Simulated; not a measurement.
# Ge4Mg4Ba2, PBE: a self-consistent calculation at fixed positions

Program: an electronic-structure code (development build), plane waves with its own PAW datasets. The cell is a known structure type with other elements put in, at an estimated volume. It was generated, and needn't be a real material.

## Input

Lengths are in Å, energies in eV and positions fractional. Keys for the starting density, mixing and convergence are left out.

```yaml
crystal:
  lattice:
    - [4.649015, 0.0, 0.0]
    - [0.0, 4.649015, 0.0]
    - [0.0, 0.0, 11.259913]
  atoms:
    - { symbol: Ge, position: [0.0, 0.5, 0.867] }
    - { symbol: Ge, position: [0.5, 0.0, 0.133] }
    - { symbol: Mg, position: [0.0, 0.0, 0.0] }
    - { symbol: Mg, position: [0.5, 0.5, 0.0] }
    - { symbol: Mg, position: [0.0, 0.5, 0.631] }
    - { symbol: Mg, position: [0.5, 0.0, 0.369] }
    - { symbol: Ba, position: [0.0, 0.5, 0.253] }
    - { symbol: Ba, position: [0.5, 0.0, 0.747] }
    - { symbol: Ge, position: [0.0, 0.0, 0.5] }
    - { symbol: Ge, position: [0.5, 0.5, 0.5] }
kpoints:
  mp_grid: { grid: [4, 4, 2], shift: [0.0, 0.0, 0.0] }
magnetization:
  spin_polarized: false
scf:
  occupations: { method: fermi_dirac }
  lower_state_search: "off"
hamiltonian:
  pseudopotentials: { kind: paw }
  xc: pbe
basis:
  ecutwfc: 420
```

## Result

- Free energy: -36778.8547 eV per cell, -3677.8855 eV per atom (its zero depends on the PAW datasets)
- Energy extrapolated to zero smearing: -36778.8136 eV per cell
- Valence electrons: 116
- k-points at the start of the run: 12
- Spin: not polarised

Electrons near each atom are the smooth valence density's integral over a sphere (radii in Å: Ge 1.40, Mg 1.40, Ba 1.40). The spheres may overlap, only waves up to 11 Å⁻¹ are summed, and the values aren't ionic charges.

| Atom | Electrons |
|---|---|
| Ge 1 | 12.99 |
| Ge 2 | 12.99 |
| Mg 3 | 8.97 |
| Mg 4 | 8.97 |
| Mg 5 | 9.06 |
| Mg 6 | 9.06 |
| Ba 7 | 7.40 |
| Ba 8 | 7.40 |
| Ge 9 | 12.84 |
| Ge 10 | 12.84 |

Long-wave Fourier components of the smooth valence density, as the integral over the cell of the density times exp(-iG·r), in electrons:

| h k l | d, Å | Re | Im |
|---|---|---|---|
| 0 0 1 | 11.260 | -3.08 | 0.00 |
| 0 0 2 | 5.630 | 24.5 | 0.00 |
| 0 1 1 | 4.297 | 0.00 | -17.9 |
| 0 1 -1 | 4.297 | 0.00 | 17.9 |
| 1 0 1 | 4.297 | 0.00 | 17.9 |
| 1 0 -1 | 4.297 | 0.00 | -17.9 |
| 0 0 3 | 3.753 | -11.0 | 0.00 |
| 0 1 2 | 3.585 | 0.00 | -6.47 |
| 0 1 -2 | 3.585 | 0.00 | 6.47 |
| 1 0 2 | 3.585 | 0.00 | 6.47 |
| 1 0 -2 | 3.585 | 0.00 | -6.47 |
| 1 1 0 | 3.287 | -7.91 | 0.00 |
| 1 -1 0 | 3.287 | -7.91 | 0.00 |
| 1 1 1 | 3.156 | -8.89 | 0.00 |

This state isn't known to be the ground state.
